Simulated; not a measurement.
# Sc, r2SCAN: a self-consistent calculation at fixed positions

Program: an electronic-structure code (development build), plane waves with its own PAW datasets. The cell is a known structure type with other elements put in, then strained and with its atoms displaced. It was generated, and needn't be a real material.

## Input

Lengths are in Å, energies in eV and positions fractional. Keys for the starting density, mixing and convergence are left out.

```yaml
crystal:
  lattice:
    - [0.009898, 2.168987, 2.266807]
    - [2.23866, -0.00898, 2.285685]
    - [2.236474, 2.185679, -0.006794]
  atoms:
    - { symbol: Sc, position: [0.995403, 0.083894, 0.909316] }
kpoints:
  mp_grid: { grid: [7, 7, 7], shift: [0.0, 0.5, 0.5] }
magnetization:
  spin_polarized: false
scf:
  occupations: { method: gaussian, width: 0.2482 }
  lower_state_search: "off"
hamiltonian:
  pseudopotentials: { kind: paw }
  xc: r2scan
basis:
  ecutwfc: 500
```

## Result

- Free energy: -2140.4747 eV per cell, -2140.4747 eV per atom (its zero depends on the PAW datasets)
- Energy extrapolated to zero smearing: -2140.4496 eV per cell
- Valence electrons: 11
- k-points at the start of the run: 172
- Spin: not polarised

Electrons near each atom are the smooth valence density's integral over a sphere (radii in Å: Sc 1.40). The spheres may overlap, only waves up to 11 Å⁻¹ are summed, and the values aren't ionic charges.

| Atom | Electrons |
|---|---|
| Sc 1 | 9.57 |

Long-wave Fourier components of the smooth valence density, as its integral over the cell times exp(-iG·r), in electrons:

| h k l | d, Å | Re | Im |
|---|---|---|---|
| 0 1 0 | 2.587 | 4.71 | -2.74 |
| 0 0 1 | 2.584 | 4.58 | 2.93 |
| 1 1 1 | 2.573 | 5.41 | 0.39 |
| 1 0 0 | 2.558 | 5.39 | 0.16 |
| 1 1 0 | 2.280 | 4.24 | -2.31 |
| 0 1 1 | 2.233 | 4.72 | 0.20 |
| 1 0 1 | 2.182 | 3.82 | 2.60 |
| 1 2 1 | 1.599 | 2.54 | -1.24 |
| 1 0 -1 | 1.591 | 2.39 | -1.44 |
| 0 1 -1 | 1.585 | 1.26 | -2.46 |
| 2 1 1 | 1.567 | 2.68 | 0.27 |
| 1 1 2 | 1.563 | 2.14 | 1.60 |
| 1 -1 0 | 1.558 | 2.25 | 1.40 |
| 1 2 0 | 1.372 | 0.97 | -1.60 |

This state isn't known to be the ground state.
